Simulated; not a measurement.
# Cl12Ir4, r2SCAN: a self-consistent calculation at fixed positions

Program: an electronic-structure code (development build), plane waves with its own PAW datasets. The cell matches entry 1534192 of the Crystallography Open Database, at 1.037 times its volume per atom.

## Input

Lengths are in Å, energies in eV and positions fractional. Keys for the starting density, mixing and convergence are left out.

```yaml
crystal:
  lattice:
    - [-3.517512, 4.965006, 0.0]
    - [3.517512, 0.0, 10.537351]
    - [3.517512, 4.965006, 0.0]
  atoms:
    - { symbol: Cl, position: [0.2784, 0.0746, 0.4476] }
    - { symbol: Cl, position: [0.7962, 0.0746, 0.9778] }
    - { symbol: Cl, position: [0.9778, 0.4254, 0.7962] }
    - { symbol: Cl, position: [0.4476, 0.4254, 0.2784] }
    - { symbol: Cl, position: [0.7216, 0.9254, 0.5524] }
    - { symbol: Cl, position: [0.2038, 0.9254, 0.0222] }
    - { symbol: Cl, position: [0.0222, 0.5746, 0.2038] }
    - { symbol: Cl, position: [0.5524, 0.5746, 0.7216] }
    - { symbol: Ir, position: [0.04164, 0.08328, 0.20836] }
    - { symbol: Ir, position: [0.20836, 0.41672, 0.04164] }
    - { symbol: Ir, position: [0.95836, 0.91672, 0.79164] }
    - { symbol: Ir, position: [0.79164, 0.58328, 0.95836] }
    - { symbol: Cl, position: [0.3445, 0.25, 0.9055] }
    - { symbol: Cl, position: [0.9055, 0.25, 0.3445] }
    - { symbol: Cl, position: [0.6555, 0.75, 0.0945] }
    - { symbol: Cl, position: [0.0945, 0.75, 0.6555] }
kpoints:
  mp_grid: { grid: [3, 2, 3], shift: [0.0, 0.5, 0.0] }
magnetization:
  spin_polarized: false
scf:
  occupations: { method: fermi_dirac }
  lower_state_search: "off"
hamiltonian:
  pseudopotentials: { kind: paw }
  xc: r2scan
basis:
  ecutwfc: 500
```

## Result

- Free energy: -60808.3210 eV per cell, -3800.5201 eV per atom (its zero depends on the PAW datasets)
- Energy extrapolated to zero smearing: -60808.3209 eV per cell
- Valence electrons: 152
- k-points at the start of the run: 6
- Spin: not polarised

Electrons near each atom are the smooth valence density's integral over a sphere (radii in Å: Cl 1.28, Ir 1.40). The spheres may overlap, only waves up to 11 Å⁻¹ are summed, and the values aren't ionic charges.

| Atom | Electrons |
|---|---|
| Cl 1 | 6.26 |
| Cl 2 | 6.26 |
| Cl 3 | 6.26 |
| Cl 4 | 6.26 |
| Cl 5 | 6.26 |
| Cl 6 | 6.26 |
| Cl 7 | 6.26 |
| Cl 8 | 6.26 |
| Ir 9 | 16.01 |
| Ir 10 | 16.01 |
| Ir 11 | 16.01 |
| Ir 12 | 16.01 |
| Cl 13 | 6.31 |
| Cl 14 | 6.31 |
| Cl 15 | 6.31 |
| Cl 16 | 6.31 |

Long-wave Fourier components of the smooth valence density, as its integral over the cell times exp(-iG·r), in electrons:

| h k l | d, Å | Re | Im |
|---|---|---|---|
| 1 0 0 | 5.539 | 39.6 | 0.00 |
| 1 -1 0 | 5.539 | 39.6 | 0.00 |
| 0 0 1 | 5.539 | 39.6 | 0.00 |
| 0 1 1 | 5.539 | -39.6 | 0.00 |
| 0 2 0 | 5.269 | 31.9 | 0.00 |
| 1 1 1 | 4.491 | -28.0 | 0.00 |
| 1 -1 1 | 4.491 | 28.0 | 0.00 |
| 0 1 -1 | 4.445 | 3.03 | 0.00 |
| 0 2 1 | 4.445 | -3.03 | 0.00 |
| 1 1 0 | 4.445 | -3.03 | 0.00 |
| 1 -2 0 | 4.445 | -3.03 | 0.00 |
| 0 2 -1 | 3.397 | 26.3 | 0.00 |
| 1 2 0 | 3.397 | 26.3 | 0.00 |
| 1 -3 0 | 3.397 | 26.3 | 0.00 |

This state isn't known to be the ground state.
